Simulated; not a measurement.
# TmNi2Si2, r2SCAN: a self-consistent calculation at fixed positions

Program: an electronic-structure code (development build), plane waves with its own PAW datasets. The cell is a known structure type with other elements put in, at an estimated volume. It was generated, and needn't be a real material.

## Input

Lengths are in Å, energies in eV and positions fractional. Keys for the starting density, mixing and convergence are left out.

```yaml
crystal:
  lattice:
    - [0.0, 3.998201, 0.0]
    - [3.998201, 0.0, 0.0]
    - [1.999101, 1.999101, -4.820672]
  atoms:
    - { symbol: Tm, position: [0.0, 0.0, 0.0] }
    - { symbol: Ni, position: [0.75, 0.25, 0.5] }
    - { symbol: Ni, position: [0.25, 0.75, 0.5] }
    - { symbol: Si, position: [0.375, 0.375, 0.25] }
    - { symbol: Si, position: [0.625, 0.625, 0.75] }
kpoints:
  mp_grid: { grid: [5, 5, 4], shift: [0.0, 0.0, 0.0] }
magnetization:
  spin_polarized: false
scf:
  occupations: { method: fermi_dirac }
  lower_state_search: standard
hamiltonian:
  pseudopotentials: { kind: paw }
  xc: r2scan
basis:
  ecutwfc: 500
```

## Result

- Free energy: -25894.5619 eV per cell, -5178.9124 eV per atom (its zero depends on the PAW datasets)
- Energy extrapolated to zero smearing: -25894.3747 eV per cell
- Valence electrons: 67
- k-points at the start of the run: 51 (the crystal's symmetry wasn't imposed)
- Spin: not polarised

Electrons near each atom are the smooth valence density's integral over a sphere (radii in Å: Tm 1.40, Ni 1.38, Si 1.40). The spheres may overlap, only waves up to 11 Å⁻¹ are summed, and the values aren't ionic charges.

| Atom | Electrons |
|---|---|
| Tm 1 | 20.83 |
| Ni 2 | 17.90 |
| Ni 3 | 17.90 |
| Si 4 | 3.69 |
| Si 5 | 3.69 |

Long-wave Fourier components of the smooth valence density, as its integral over the cell times exp(-iG·r), in electrons:

| h k l | d, Å | Re | Im |
|---|---|---|---|
| 0 0 1 | 4.821 | -12.7 | 0.00 |
| 0 1 1 | 3.693 | 15.1 | 0.00 |
| 1 0 1 | 3.693 | 15.1 | 0.00 |
| 0 1 0 | 3.693 | 15.1 | 0.00 |
| 1 0 0 | 3.693 | 15.1 | 0.00 |
| 1 -1 0 | 2.827 | -9.54 | 0.00 |
| 1 1 1 | 2.827 | -9.54 | 0.00 |
| 0 1 2 | 2.505 | 14.8 | 0.00 |
| 1 0 2 | 2.505 | 14.8 | 0.00 |
| 0 1 -1 | 2.505 | 14.8 | 0.00 |
| 1 0 -1 | 2.505 | 14.8 | 0.00 |
| 1 1 2 | 2.439 | 38.0 | 0.00 |
| 1 -1 1 | 2.439 | 38.0 | 0.00 |
| 1 -1 -1 | 2.439 | 38.0 | 0.00 |

This state isn't known to be the ground state.
